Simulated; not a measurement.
# B4Er2, PBE: a self-consistent calculation at fixed positions

Program: an electronic-structure code (development build), plane waves with its own PAW datasets. The cell is disordered. It was generated, and needn't be a real material.

## Input

Lengths are in Å, energies in eV and positions fractional. Keys for the starting density, mixing and convergence are left out.

```yaml
crystal:
  lattice:
    - [4.440955, 0.299307, 0.163467]
    - [0.101675, 3.328256, -0.624601]
    - [-0.528835, 0.609265, 4.884737]
  atoms:
    - { symbol: B, position: [0.893296, 0.381613, 0.183982] }
    - { symbol: B, position: [0.322537, 0.431775, 0.586501] }
    - { symbol: B, position: [0.239023, 0.580068, 0.253624] }
    - { symbol: B, position: [0.524454, 0.361942, 0.043531] }
    - { symbol: Er, position: [0.658231, 0.921427, 0.424773] }
    - { symbol: Er, position: [0.141653, 0.962909, 0.865571] }
kpoints:
  mp_grid: { grid: [4, 5, 4], shift: [0.0, 0.0, 0.0] }
magnetization:
  spin_polarized: false
scf:
  occupations: { method: fermi_dirac }
  lower_state_search: "off"
hamiltonian:
  pseudopotentials: { kind: paw }
  xc: pbe
basis:
  ecutwfc: 420
```

## Result

- Free energy: -24793.2741 eV per cell, -4132.2124 eV per atom (its zero depends on the PAW datasets)
- Energy extrapolated to zero smearing: -24792.8623 eV per cell
- Valence electrons: 56
- k-points at the start of the run: 42
- Spin: not polarised

Electrons near each atom are the smooth valence density's integral over a sphere (radii in Å: B 1.15, Er 1.40). The spheres may overlap, only waves up to 11 Å⁻¹ are summed, and the values aren't ionic charges.

| Atom | Electrons |
|---|---|
| B 1 | 3.12 |
| B 2 | 2.92 |
| B 3 | 3.23 |
| B 4 | 2.95 |
| Er 5 | 20.49 |
| Er 6 | 20.49 |

Long-wave Fourier components of the smooth valence density, as its integral over the cell times exp(-iG·r), in electrons:

| h k l | d, Å | Re | Im |
|---|---|---|---|
| 0 0 1 | 4.933 | -3.02 | 1.49 |
| 1 0 0 | 4.429 | 0.20 | -1.41 |
| 1 0 -1 | 3.393 | -1.55 | -27.8 |
| 0 1 0 | 3.369 | 23.7 | 8.72 |
| 1 0 1 | 3.207 | 28.2 | -7.55 |
| 0 1 -1 | 2.861 | -2.55 | -10.8 |
| 1 1 0 | 2.799 | 0.06 | 0.07 |
| 0 1 1 | 2.708 | -1.47 | 1.45 |
| 1 -1 0 | 2.577 | 4.21 | 1.96 |
| 1 1 -1 | 2.528 | 9.05 | -23.5 |
| 0 0 2 | 2.466 | 5.51 | 20.6 |
| 1 1 1 | 2.350 | 24.0 | 0.90 |
| 1 -1 1 | 2.296 | 17.4 | -12.9 |
| 1 -1 -1 | 2.273 | -9.64 | -23.8 |

This state isn't known to be the ground state.
